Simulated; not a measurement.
# Br9Er2Rb, PBE: a self-consistent calculation at fixed positions

Program: an electronic-structure code (development build), plane waves with its own PAW datasets. The system is an isolated atom, molecule or cluster in a periodic box.

## Input

Lengths are in Å, energies in eV and positions fractional. Keys for the starting density, mixing and convergence are left out.

```yaml
crystal:
  lattice:
    - [19.426562, 0.0, 0.0]
    - [0.0, 19.426562, 0.0]
    - [0.0, 0.0, 19.426562]
  atoms:
    - { symbol: Br, position: [0.5, 0.5, 0.5] }
    - { symbol: Er, position: [0.5, 0.5, 0.634556547], spin: 3 }
    - { symbol: Br, position: [0.634556547, 0.5, 0.634556547] }
    - { symbol: Br, position: [0.5, 0.365443453, 0.634556547] }
    - { symbol: Br, position: [0.5, 0.634556547, 0.634556547] }
    - { symbol: Br, position: [0.365443453, 0.5, 0.634556547] }
    - { symbol: Br, position: [0.5, 0.5, 0.769113093] }
    - { symbol: Rb, position: [0.634556547, 0.634556547, 0.5] }
    - { symbol: Br, position: [0.634556547, 0.5, 0.365443453] }
    - { symbol: Er, position: [0.769113093, 0.5, 0.365443453], spin: 3 }
    - { symbol: Br, position: [0.769113093, 0.5, 0.5] }
    - { symbol: Br, position: [0.769113093, 0.365443453, 0.365443453] }
kpoints:
  mp_grid: { grid: [1, 1, 1], shift: [0.0, 0.0, 0.0] }
magnetization:
  spin_polarized: true
scf:
  occupations: { method: fermi_dirac }
hamiltonian:
  pseudopotentials: { kind: paw }
  xc: pbe
basis:
  ecutwfc: 420
```

## Result

- Free energy: -52502.9795 eV per cell, -4375.2483 eV per atom (its zero depends on the PAW datasets)
- Energy extrapolated to zero smearing: -52502.7792 eV per cell
- Valence electrons: 116
- k-points at the start of the run: 1 (the crystal's symmetry wasn't imposed)
- Spin: collinear
- Total spin moment of the cell: about 7.8 μB

Electrons near each atom are the smooth valence density's integral over a sphere (radii in Å: Br 1.40, Er 1.40, Rb 1.40). The spheres may overlap, only waves up to 11 Å⁻¹ are summed, and the values aren't ionic charges. The spin moments are the program's own, from other spheres that don't overlap.

| Atom | Electrons | Spin moment, μB |
|---|---|---|
| Br 1 | 6.03 | 0.21 |
| Er 2 | 20.10 | 2.92 |
| Br 3 | 6.03 | 0.21 |
| Br 4 | 5.98 | 0.29 |
| Br 5 | 6.05 | 0.17 |
| Br 6 | 5.99 | 0.28 |
| Br 7 | 5.99 | 0.28 |
| Rb 8 | 7.42 | 0.00 |
| Br 9 | 6.07 | 0.03 |
| Er 10 | 19.96 | 2.63 |
| Br 11 | 6.07 | 0.03 |
| Br 12 | 6.06 | 0.04 |

Long-wave Fourier components of the smooth valence density, as its integral over the cell times exp(-iG·r), in electrons:

| h k l | d, Å | Re | Im |
|---|---|---|---|
| 0 0 1 | 19.427 | -77.7 | 17.5 |
| 0 1 0 | 19.427 | -104 | 0.87 |
| 1 0 0 | 19.427 | -64.7 | 46.5 |
| 0 1 1 | 13.737 | 65.0 | -18.1 |
| 0 1 -1 | 13.737 | 73.0 | 12.8 |
| 1 0 1 | 13.737 | 65.0 | -73.3 |
| 1 0 -1 | 13.737 | 16.1 | 3.86 |
| 1 1 0 | 13.737 | 58.0 | -46.1 |
| 1 -1 0 | 13.737 | 56.6 | -36.6 |
| 1 1 1 | 11.216 | -57.0 | 65.5 |
| 1 1 -1 | 11.216 | -11.3 | 4.61 |
| 1 -1 1 | 11.216 | -58.2 | 64.4 |
| 1 -1 -1 | 11.216 | -14.4 | -11.9 |
| 0 0 2 | 9.713 | 5.16 | -11.5 |

This state isn't known to be the ground state.
